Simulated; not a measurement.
# EuSi4, r2SCAN: a self-consistent calculation at fixed positions

Program: an electronic-structure code (development build), plane waves with its own PAW datasets. The cell is a crystal's, with a point defect. It was generated, and needn't be a real material.

## Input

Lengths are in Å, energies in eV and positions fractional. Keys for the starting density, mixing and convergence are left out.

```yaml
crystal:
  lattice:
    - [0.001967, 4.289133, -0.003291]
    - [4.279668, 0.001967, -0.00262]
    - [2.144973, 2.150768, -6.790555]
  atoms:
    - { symbol: Eu, position: [0.99349, 0.97958, 0.004822] }
    - { symbol: Si, position: [0.349283, 0.450982, 0.180473] }
    - { symbol: Si, position: [0.12763, 0.619625, 0.699706] }
    - { symbol: Si, position: [0.298188, 0.853464, 0.337975] }
    - { symbol: Si, position: [0.55016, 0.60942, 0.811255] }
kpoints:
  mp_grid: { grid: [5, 5, 3], shift: [0.0, 0.5, 0.0] }
magnetization:
  spin_polarized: false
scf:
  occupations: { method: fermi_dirac }
  lower_state_search: standard
hamiltonian:
  pseudopotentials: { kind: paw }
  xc: r2scan
basis:
  ecutwfc: 500
```

## Result

- Free energy: -11328.3139 eV per cell, -2265.6628 eV per atom (its zero depends on the PAW datasets)
- Energy extrapolated to zero smearing: -11328.2298 eV per cell
- Valence electrons: 33
- k-points at the start of the run: 38
- Spin: not polarised

Electrons near each atom are the smooth valence density's integral over a sphere (radii in Å: Eu 1.40, Si 1.40). The spheres may overlap, only waves up to 11 Å⁻¹ are summed, and the values aren't ionic charges.

| Atom | Electrons |
|---|---|
| Eu 1 | 14.74 |
| Si 2 | 3.33 |
| Si 3 | 3.50 |
| Si 4 | 3.28 |
| Si 5 | 3.42 |

Long-wave Fourier components of the smooth valence density, as its integral over the cell times exp(-iG·r), in electrons:

| h k l | d, Å | Re | Im |
|---|---|---|---|
| 0 0 1 | 6.788 | 14.6 | -0.06 |
| 1 0 1 | 4.092 | 8.49 | 2.12 |
| 1 0 0 | 4.088 | 9.76 | -3.84 |
| 0 1 1 | 4.083 | 8.75 | -1.88 |
| 0 1 0 | 4.080 | 8.19 | 5.11 |
| 0 0 2 | 3.394 | 6.73 | -0.30 |
| 1 0 2 | 3.115 | 10.0 | 0.33 |
| 0 1 2 | 3.111 | 10.4 | 0.62 |
| 1 0 -1 | 3.111 | 10.3 | 0.52 |
| 0 1 -1 | 3.107 | 9.66 | 2.25 |
| 1 1 1 | 3.031 | 9.54 | 1.21 |
| 1 -1 0 | 3.028 | 9.30 | -0.11 |
| 1 1 2 | 2.769 | 10.3 | 1.14 |
| 1 -1 1 | 2.766 | 9.87 | -0.58 |

This state isn't known to be the ground state.
